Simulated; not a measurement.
# Pd2Si4Hg4, PBE: a self-consistent calculation at fixed positions

Program: an electronic-structure code (development build), plane waves with its own PAW datasets. The cell is a known structure type with other elements put in, at an estimated volume. It was generated, and needn't be a real material.

## Input

Lengths are in Å, energies in eV and positions fractional. Keys for the starting density, mixing and convergence are left out.

```yaml
crystal:
  lattice:
    - [0.0, 4.208948, 0.0]
    - [5.313465, -2.104474, 0.0]
    - [-0.491659, 2.104474, -8.862218]
  atoms:
    - { symbol: Pd, position: [0.2715, 0.9142, 0.3712] }
    - { symbol: Pd, position: [0.7285, 0.0858, 0.6288] }
    - { symbol: Si, position: [0.3537, 0.2705, 0.5631] }
    - { symbol: Si, position: [0.6463, 0.7295, 0.4369] }
    - { symbol: Si, position: [0.4951, 0.867, 0.8768] }
    - { symbol: Si, position: [0.5049, 0.133, 0.1232] }
    - { symbol: Hg, position: [0.99902, 0.67164, 0.6736] }
    - { symbol: Hg, position: [0.00098, 0.32836, 0.3264] }
    - { symbol: Hg, position: [0.18866, 0.26872, 0.8914] }
    - { symbol: Hg, position: [0.81134, 0.73128, 0.1086] }
kpoints:
  mp_grid: { grid: [5, 4, 2], shift: [0.5, 0.0, 0.5] }
magnetization:
  spin_polarized: false
scf:
  occupations: { method: fermi_dirac }
  lower_state_search: "off"
hamiltonian:
  pseudopotentials: { kind: paw }
  xc: pbe
basis:
  ecutwfc: 420
```

## Result

- Free energy: -71741.1626 eV per cell, -7174.1163 eV per atom (its zero depends on the PAW datasets)
- Energy extrapolated to zero smearing: -71741.0909 eV per cell
- Valence electrons: 132
- k-points at the start of the run: 20
- Spin: not polarised

Electrons near each atom are the smooth valence density's integral over a sphere (radii in Å: Pd 1.40, Si 1.40, Hg 1.40). The spheres may overlap, only waves up to 11 Å⁻¹ are summed, and the values aren't ionic charges.

| Atom | Electrons |
|---|---|
| Pd 1 | 17.47 |
| Pd 2 | 17.47 |
| Si 3 | 3.36 |
| Si 4 | 3.36 |
| Si 5 | 3.04 |
| Si 6 | 3.04 |
| Hg 7 | 18.57 |
| Hg 8 | 18.57 |
| Hg 9 | 18.52 |
| Hg 10 | 18.52 |

Long-wave Fourier components of the smooth valence density, as its integral over the cell times exp(-iG·r), in electrons:

| h k l | d, Å | Re | Im |
|---|---|---|---|
| 0 0 1 | 8.862 | -13.1 | 0.00 |
| 0 1 0 | 5.305 | 9.36 | 0.00 |
| 0 1 -1 | 4.667 | -16.1 | 0.00 |
| 0 1 1 | 4.445 | -5.31 | 0.00 |
| 0 0 2 | 4.431 | -9.90 | 0.00 |
| 1 0 0 | 3.837 | 31.3 | 0.00 |
| 1 -1 1 | 3.837 | 31.3 | 0.00 |
| 1 0 1 | 3.804 | -4.31 | 0.00 |
| 1 -1 0 | 3.804 | -4.29 | 0.00 |
| 0 1 -2 | 3.498 | -24.2 | 0.00 |
| 0 1 2 | 3.312 | 34.5 | 0.00 |
| 1 0 -1 | 3.293 | -1.15 | 0.00 |
| 1 -1 2 | 3.293 | -1.16 | 0.00 |
| 1 0 2 | 3.232 | 33.0 | 0.00 |

This state isn't known to be the ground state.
